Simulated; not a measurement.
# SmS2Rb, PBEsol +U with spin-orbit coupling: a self-consistent calculation at fixed positions

Program: an electronic-structure code (development build), plane waves with its own PAW datasets. The cell matches entry 4030794 of the Crystallography Open Database, at 1.048 times its volume per atom.

## Input

Lengths are in Å, energies in eV and positions fractional. Keys for the starting density, mixing and convergence are left out.

```yaml
crystal:
  lattice:
    - [2.104321, 3.644787, 0.0]
    - [-2.104321, 3.644787, 0.0]
    - [0.0, -2.429858, 7.747507]
  atoms:
    - { symbol: Sm, position: [0.5, 0.5, 0.5], spin: 5, spin_axis: [0.0, -0.29926, 0.95417] }
    - { symbol: S, position: [0.2321, 0.2321, 0.6963] }
    - { symbol: S, position: [0.7679, 0.7679, 0.3037] }
    - { symbol: Rb, position: [0.0, 0.0, 0.0] }
kpoints:
  mp_grid: { grid: [5, 5, 3], shift: [0.5, 0.5, 0.5] }
magnetization:
  noncollinear: true
  spin_orbit: true
scf:
  occupations: { method: gaussian, width: 0.0117 }
hamiltonian:
  pseudopotentials: { kind: paw_fr }
  xc: pbesol
  hubbard:
    projectors: all-electron-ortho-atomic
    sites: [{ species: Sm, l: f, u_eff: 5.14 }]
basis:
  ecutwfc: 420
```

## Result

- Free energy: -13146.4689 eV per cell, -3286.6172 eV per atom (its zero depends on the PAW datasets)
- Energy extrapolated to zero smearing: -13146.4689 eV per cell
- Valence electrons: 37
- k-points at the start of the run: 24
- Spin: spinor wavefunctions
- Total spin moment of the cell: about (0.0, -2.2, 4.4) μB

Electrons near each atom are the smooth valence density's integral over a sphere (radii in Å: Sm 1.40, S 1.32, Rb 1.40). The spheres may overlap, only waves up to 11 Å⁻¹ are summed, and the values aren't ionic charges. The spin moments are the program's own, under a smooth weight round each atom that overlaps its neighbours', so an atom can show some of a neighbour's spin and they needn't add up to the total.

| Atom | Electrons | Spin moment (x, y, z), μB |
|---|---|---|
| Sm 1 | 13.50 | 0.00, -2.15, 4.28 |
| S 2 | 5.31 | 0.00, 0.02, -0.04 |
| S 3 | 5.31 | 0.00, 0.02, -0.04 |
| Rb 4 | 7.46 | 0.00, 0.00, 0.00 |

Eigenvalues of the Hubbard occupation matrices (spin and orbital together):

- Sm 1 4f: 0.00 0.00 0.00 0.00 0.01 0.01 0.01 0.04 0.08 1.00 1.00 1.00 1.00 1.00

Long-wave Fourier components of the smooth valence density, as its integral over the cell times exp(-iG·r), in electrons:

| h k l | d, Å | Re | Im |
|---|---|---|---|
| 0 0 1 | 7.747 | -10.0 | 0.00 |
| 0 0 2 | 3.874 | 9.99 | 0.00 |
| 0 1 0 | 3.601 | -4.05 | 0.00 |
| 1 0 0 | 3.601 | -4.05 | 0.00 |
| 1 1 -1 | 3.601 | -4.05 | 0.00 |
| 0 1 -1 | 3.478 | 8.14 | 0.00 |
| 1 0 -1 | 3.478 | 8.14 | 0.00 |
| 1 1 0 | 3.478 | 8.14 | 0.00 |
| 0 1 1 | 3.088 | 18.2 | 0.00 |
| 1 0 1 | 3.088 | 18.2 | 0.00 |
| 1 1 -2 | 3.088 | 18.2 | 0.00 |
| 0 1 -2 | 2.868 | -1.67 | 0.00 |
| 1 0 -2 | 2.868 | -1.67 | 0.00 |
| 1 1 1 | 2.868 | -1.67 | 0.00 |

This state isn't known to be the ground state. An open f shell has many self-consistent states, and a run often ends in a higher one.
